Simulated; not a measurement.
# F6CsBr, r2SCAN: a self-consistent calculation at fixed positions

Program: an electronic-structure code (development build), plane waves with its own PAW datasets. The cell is strained, with displaced atoms. It was generated, and needn't be a real material.

## Input

Lengths are in Å, energies in eV and positions fractional. Keys for the starting density, mixing and convergence are left out.

```yaml
crystal:
  lattice:
    - [5.212445, -0.049256, 0.013007]
    - [-0.639091, 5.187302, -0.024746]
    - [-0.571086, -0.679087, 5.333579]
  atoms:
    - { symbol: F, position: [0.092331, 0.874564, 0.702317] }
    - { symbol: F, position: [0.71423, 0.107726, 0.829072] }
    - { symbol: F, position: [0.81652, 0.708585, 0.087787] }
    - { symbol: F, position: [0.908302, 0.221722, 0.29729] }
    - { symbol: F, position: [0.295864, 0.939997, 0.202887] }
    - { symbol: F, position: [0.195058, 0.309094, 0.881498] }
    - { symbol: Cs, position: [0.46704, 0.482435, 0.495282] }
    - { symbol: Br, position: [0.029197, 0.014425, 0.01111] }
kpoints:
  mp_grid: { grid: [4, 4, 4], shift: [0.0, 0.5, 0.5] }
magnetization:
  spin_polarized: false
scf:
  occupations: { method: fermi_dirac }
  lower_state_search: "off"
hamiltonian:
  pseudopotentials: { kind: paw }
  xc: r2scan
basis:
  ecutwfc: 500
```

## Result

- Free energy: -13331.8696 eV per cell, -1666.4837 eV per atom (its zero depends on the PAW datasets)
- Energy extrapolated to zero smearing: -13331.8696 eV per cell
- Valence electrons: 58
- k-points at the start of the run: 32
- Spin: not polarised

Electrons near each atom are the smooth valence density's integral over a sphere (radii in Å: F 0.96, Cs 1.40, Br 1.40). The spheres may overlap, only waves up to 11 Å⁻¹ are summed, and the values aren't ionic charges.

| Atom | Electrons |
|---|---|
| F 1 | 6.70 |
| F 2 | 6.66 |
| F 3 | 6.65 |
| F 4 | 6.65 |
| F 5 | 6.74 |
| F 6 | 6.68 |
| Cs 7 | 6.69 |
| Br 8 | 7.15 |

Long-wave Fourier components of the smooth valence density, as its integral over the cell times exp(-iG·r), in electrons:

| h k l | d, Å | Re | Im |
|---|---|---|---|
| 0 0 1 | 5.332 | 10.1 | 0.01 |
| 0 1 0 | 5.136 | 11.4 | -4.42 |
| 1 0 0 | 5.130 | 11.1 | -1.95 |
| 0 1 -1 | 3.969 | 4.92 | -0.76 |
| 1 0 -1 | 3.939 | 5.06 | 1.65 |
| 1 -1 0 | 3.926 | 7.67 | -0.90 |
| 1 0 1 | 3.495 | 8.45 | 2.27 |
| 0 1 1 | 3.477 | 8.62 | 1.36 |
| 1 1 0 | 3.392 | 7.45 | -2.08 |
| 1 -1 1 | 3.176 | 1.79 | 2.47 |
| 1 -1 -1 | 3.147 | 4.63 | -3.23 |
| 1 1 -1 | 3.104 | 3.41 | -1.22 |
| 1 1 1 | 2.668 | -22.8 | 3.00 |
| 0 0 2 | 2.666 | -8.61 | 1.82 |

This state isn't known to be the ground state.
